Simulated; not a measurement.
# Ni5Th, a composed functional: a self-consistent calculation at fixed positions

Program: an electronic-structure code (development build), plane waves with its own PAW datasets. The cell is a known structure type with other elements put in, then strained and with its atoms displaced. It was generated, and needn't be a real material.

## Input

Lengths are in Å, energies in eV and positions fractional. Keys for the starting density, mixing and convergence are left out.

```yaml
crystal:
  lattice:
    - [5.146314, -0.046653, -0.034858]
    - [-2.61356, 4.415983, 0.004681]
    - [-0.027582, -0.011648, 4.016889]
  atoms:
    - { symbol: Ni, position: [0.310994, 0.643055, 0.995831] }
    - { symbol: Ni, position: [0.695938, 0.340161, 0.989244] }
    - { symbol: Ni, position: [0.468176, 0.989041, 0.509369] }
    - { symbol: Ni, position: [0.494851, 0.44543, 0.476344] }
    - { symbol: Ni, position: [0.074045, 0.556032, 0.483711] }
    - { symbol: Th, position: [0.984777, 0.946395, 0.002237] }
kpoints:
  mp_grid: { grid: [4, 4, 5], shift: [0.5, 0.0, 0.0] }
magnetization:
  spin_polarized: false
scf:
  occupations: { method: methfessel_paxton, width: 0.2364 }
  lower_state_search: "off"
hamiltonian:
  pseudopotentials: { kind: paw }
  xc:
    exchange: { pbe: { weight: 1.0, kappa: 1.193, mu: 0.1463 } }
    correlation: lyp
basis:
  ecutwfc: 420
```

## Result

- Free energy: -42131.5216 eV per cell, -7021.9203 eV per atom (its zero depends on the PAW datasets)
- Energy extrapolated to zero smearing: -42131.5185 eV per cell
- Valence electrons: 102
- k-points at the start of the run: 40
- Spin: not polarised

Electrons near each atom are the smooth valence density's integral over a sphere (radii in Å: Ni 1.38, Th 1.40). The spheres may overlap, only waves up to 11 Å⁻¹ are summed, and the values aren't ionic charges.

| Atom | Electrons |
|---|---|
| Ni 1 | 17.91 |
| Ni 2 | 17.80 |
| Ni 3 | 17.96 |
| Ni 4 | 17.75 |
| Ni 5 | 18.04 |
| Th 6 | 8.60 |

Long-wave Fourier components of the smooth valence density, as the integral over the cell of the density times exp(-iG·r), in electrons:

| h k l | d, Å | Re | Im |
|---|---|---|---|
| 1 -1 0 | 4.476 | -27.0 | -5.50 |
| 1 0 0 | 4.405 | -21.4 | -9.77 |
| 0 1 0 | 4.392 | -25.6 | 2.53 |
| 0 0 1 | 4.017 | -8.83 | -1.59 |
| 1 -1 -1 | 3.003 | 2.69 | 6.74 |
| 1 0 -1 | 2.990 | 9.93 | 10.3 |
| 1 -1 1 | 2.976 | 2.71 | 2.46 |
| 0 1 -1 | 2.973 | -0.66 | -3.86 |
| 0 1 1 | 2.955 | -0.17 | 2.59 |
| 1 0 1 | 2.946 | 7.66 | 9.20 |
| 2 -1 0 | 2.573 | 16.2 | 11.6 |
| 1 -2 0 | 2.565 | 16.6 | 5.24 |
| 1 1 0 | 2.525 | 17.3 | 12.0 |
| 2 -2 0 | 2.238 | 24.2 | -5.75 |

This state isn't known to be the ground state. Spin polarisation was switched off, and a magnetic state may lie much lower.
